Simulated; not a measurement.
# I6CsBr, HSE06: a self-consistent calculation at fixed positions

Program: an electronic-structure code (development build), plane waves with its own PAW datasets. The cell is a known structure type with other elements put in, at an estimated volume. It was generated, and needn't be a real material.

## Input

Lengths are in Å, energies in eV and positions fractional. Keys for the starting density, mixing and convergence are left out.

```yaml
crystal:
  lattice:
    - [7.025775, 0.0, 0.0]
    - [-0.795457, 6.980599, 0.0]
    - [-0.795457, -0.891253, 6.923473]
  atoms:
    - { symbol: I, position: [0.0778, 0.8089, 0.7042] }
    - { symbol: I, position: [0.7042, 0.0778, 0.8089] }
    - { symbol: I, position: [0.8089, 0.7042, 0.0778] }
    - { symbol: I, position: [0.9222, 0.1911, 0.2958] }
    - { symbol: I, position: [0.2958, 0.9222, 0.1911] }
    - { symbol: I, position: [0.1911, 0.2958, 0.9222] }
    - { symbol: Cs, position: [0.5, 0.5, 0.5] }
    - { symbol: Br, position: [0.0, 0.0, 0.0] }
kpoints:
  mp_grid: { grid: [2, 2, 2], shift: [0, 0, 0] }
magnetization:
  spin_polarized: false
scf:
  occupations: { method: methfessel_paxton, width: 0.0982 }
hamiltonian:
  pseudopotentials: { kind: paw }
  xc: hse06
basis:
  ecutwfc: 420
```

## Result

The hybrid ran on the mesh above. Its free energy and density were then corrected to a 3×3×3 mesh, by adding the change that a PBE run showed between the two meshes.

- Free energy: -53562.8818 eV per cell, -6695.3602 eV per atom (its zero depends on the PAW datasets)
- Valence electrons: 118
- k-points at the start of the run: 4
- Spin: not polarised

Electrons near each atom are the smooth valence density's integral over a sphere (radii in Å: I 1.40, Cs 1.40, Br 1.40). The spheres may overlap, only waves up to 11 Å⁻¹ are summed, and the values aren't ionic charges.

| Atom | Electrons |
|---|---|
| I 1 | 15.16 |
| I 2 | 15.16 |
| I 3 | 15.16 |
| I 4 | 15.16 |
| I 5 | 15.16 |
| I 6 | 15.16 |
| Cs 7 | 6.67 |
| Br 8 | 6.68 |

Long-wave Fourier components of the smooth valence density, as its integral over the cell times exp(-iG·r), in electrons:

| h k l | d, Å | Re | Im |
|---|---|---|---|
| 0 1 0 | 6.923 | 28.0 | 0.00 |
| 1 0 0 | 6.923 | 28.0 | 0.00 |
| 0 0 1 | 6.923 | 28.0 | 0.00 |
| 0 1 -1 | 5.242 | 9.95 | 0.00 |
| 1 0 -1 | 5.242 | 9.95 | 0.00 |
| 1 -1 0 | 5.242 | 9.95 | 0.00 |
| 1 1 0 | 4.610 | 8.55 | 0.00 |
| 0 1 1 | 4.610 | 8.55 | 0.00 |
| 1 0 1 | 4.610 | 8.55 | 0.00 |
| 1 1 -1 | 4.179 | 11.1 | 0.00 |
| 1 -1 1 | 4.179 | 11.1 | 0.00 |
| 1 -1 -1 | 4.179 | 11.1 | 0.00 |
| 1 1 1 | 3.568 | -58.8 | 0.00 |
| 0 2 0 | 3.462 | -16.0 | 0.00 |

This state isn't known to be the ground state.
